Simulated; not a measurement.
# W2Rh6, a composed functional: a self-consistent calculation at fixed positions

Program: an electronic-structure code (development build), plane waves with its own PAW datasets. The cell matches entry 1523678 of the Crystallography Open Database, at 1.022 times its volume per atom.

## Input

Lengths are in Å, energies in eV and positions fractional. Keys for the starting density, mixing and convergence are left out.

```yaml
crystal:
  lattice:
    - [5.491884, 0.0, 0.0]
    - [-2.745942, 4.756115, 0.0]
    - [0.0, 0.0, 4.381019]
  atoms:
    - { symbol: W, position: [0.3333, 0.6667, 0.25] }
    - { symbol: W, position: [0.6666, 0.3333, 0.75] }
    - { symbol: Rh, position: [0.833, 0.666, 0.25] }
    - { symbol: Rh, position: [0.167, 0.833, 0.75] }
    - { symbol: Rh, position: [0.334, 0.167, 0.25] }
    - { symbol: Rh, position: [0.167, 0.334, 0.75] }
    - { symbol: Rh, position: [0.833, 0.167, 0.25] }
    - { symbol: Rh, position: [0.666, 0.833, 0.75] }
kpoints:
  mp_grid: { grid: [4, 4, 4], shift: [0.0, 0.0, 0.0] }
magnetization:
  spin_polarized: false
scf:
  occupations: { method: fermi_dirac, width: 0.0291 }
  lower_state_search: "off"
hamiltonian:
  pseudopotentials: { kind: paw }
  xc: { exchange: r2scan, correlation: pbesol }
basis:
  ecutwfc: 500
```

## Result

- Free energy: -59360.6590 eV per cell, -7420.0824 eV per atom (its zero depends on the PAW datasets)
- Energy extrapolated to zero smearing: -59360.6474 eV per cell
- Valence electrons: 130
- k-points at the start of the run: 21
- Spin: not polarised

Electrons near each atom are the smooth valence density's integral over a sphere (radii in Å: W 1.40, Rh 1.40). The spheres may overlap, only waves up to 11 Å⁻¹ are summed, and the values aren't ionic charges.

| Atom | Electrons |
|---|---|
| W 1 | 12.44 |
| W 2 | 12.44 |
| Rh 3 | 16.55 |
| Rh 4 | 16.55 |
| Rh 5 | 16.55 |
| Rh 6 | 16.55 |
| Rh 7 | 16.55 |
| Rh 8 | 16.55 |

Long-wave Fourier components of the smooth valence density, as its integral over the cell times exp(-iG·r), in electrons:

| h k l | d, Å | Re | Im |
|---|---|---|---|
| 0 1 0 | 4.756 | 3.22 | 0.00 |
| 1 0 0 | 4.756 | 3.21 | 0.00 |
| 1 -1 0 | 4.756 | 3.21 | 0.00 |
| 0 1 1 | 3.222 | -6.16 | 0.00 |
| 0 1 -1 | 3.222 | 6.16 | 0.00 |
| 1 0 1 | 3.222 | 6.16 | 0.00 |
| 1 0 -1 | 3.222 | -6.16 | 0.00 |
| 1 -1 1 | 3.222 | -6.16 | 0.00 |
| 1 -1 -1 | 3.222 | 6.16 | 0.00 |
| 1 1 0 | 2.746 | -6.71 | 0.00 |
| 1 -2 0 | 2.746 | -6.71 | 0.00 |
| 2 -1 0 | 2.746 | -6.71 | 0.01 |
| 0 2 0 | 2.378 | -30.6 | 0.00 |
| 2 0 0 | 2.378 | -30.6 | 0.00 |

This state isn't known to be the ground state.
